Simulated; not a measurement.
# CsC6Sb, r2SCAN: a self-consistent calculation at fixed positions

Program: an electronic-structure code (development build), plane waves with its own PAW datasets. The cell is a known structure type with other elements put in, at an estimated volume. It was generated, and needn't be a real material.

## Input

Lengths are in Å, energies in eV and positions fractional. Keys for the starting density, mixing and convergence are left out.

```yaml
crystal:
  lattice:
    - [3.714073, 2.144317, 2.583459]
    - [-3.714073, 2.144317, 2.583459]
    - [0.0, -4.288644, 2.583459]
  atoms:
    - { symbol: Cs, position: [0.5, 0.5, 0.5] }
    - { symbol: C, position: [0.716, 0.789, 0.103] }
    - { symbol: C, position: [0.103, 0.716, 0.789] }
    - { symbol: C, position: [0.789, 0.103, 0.716] }
    - { symbol: C, position: [0.284, 0.211, 0.897] }
    - { symbol: C, position: [0.897, 0.284, 0.211] }
    - { symbol: C, position: [0.211, 0.897, 0.284] }
    - { symbol: Sb, position: [0.0, 0.0, 0.0] }
kpoints:
  mp_grid: { grid: [4, 4, 4], shift: [0.0, 0.0, 0.0] }
magnetization:
  spin_polarized: false
scf:
  occupations: { method: tetrahedron }
  lower_state_search: "off"
hamiltonian:
  pseudopotentials: { kind: paw }
  xc: r2scan
basis:
  ecutwfc: 500
```

## Result

- Free energy: -13654.9364 eV per cell, -1706.8671 eV per atom (its zero depends on the PAW datasets)
- Valence electrons: 48
- k-points at the start of the run: 14
- Spin: not polarised

Electrons near each atom are the smooth valence density's integral over a sphere (radii in Å: Cs 1.40, C 1.06, Sb 1.40). The spheres may overlap, only waves up to 11 Å⁻¹ are summed, and the values aren't ionic charges.

| Atom | Electrons |
|---|---|
| Cs 1 | 6.76 |
| C 2 | 3.47 |
| C 3 | 3.47 |
| C 4 | 3.47 |
| C 5 | 3.47 |
| C 6 | 3.47 |
| C 7 | 3.47 |
| Sb 8 | 15.69 |

Long-wave Fourier components of the smooth valence density, as its integral over the cell times exp(-iG·r), in electrons:

| h k l | d, Å | Re | Im |
|---|---|---|---|
| 0 0 1 | 4.950 | 11.3 | 0.00 |
| 0 1 0 | 4.950 | 11.3 | 0.00 |
| 1 0 0 | 4.950 | 11.3 | 0.00 |
| 1 0 -1 | 3.714 | 13.0 | 0.00 |
| 1 -1 0 | 3.714 | 13.0 | 0.00 |
| 0 1 -1 | 3.714 | 13.0 | 0.00 |
| 0 1 1 | 3.319 | 14.1 | 0.00 |
| 1 0 1 | 3.319 | 14.1 | 0.00 |
| 1 1 0 | 3.319 | 14.1 | 0.00 |
| 1 -1 1 | 2.971 | 8.59 | 0.00 |
| 1 -1 -1 | 2.971 | 8.59 | 0.00 |
| 1 1 -1 | 2.971 | 8.59 | 0.00 |
| 1 1 1 | 2.583 | -2.80 | 0.00 |
| 0 0 2 | 2.475 | 4.04 | 0.00 |

This state isn't known to be the ground state.
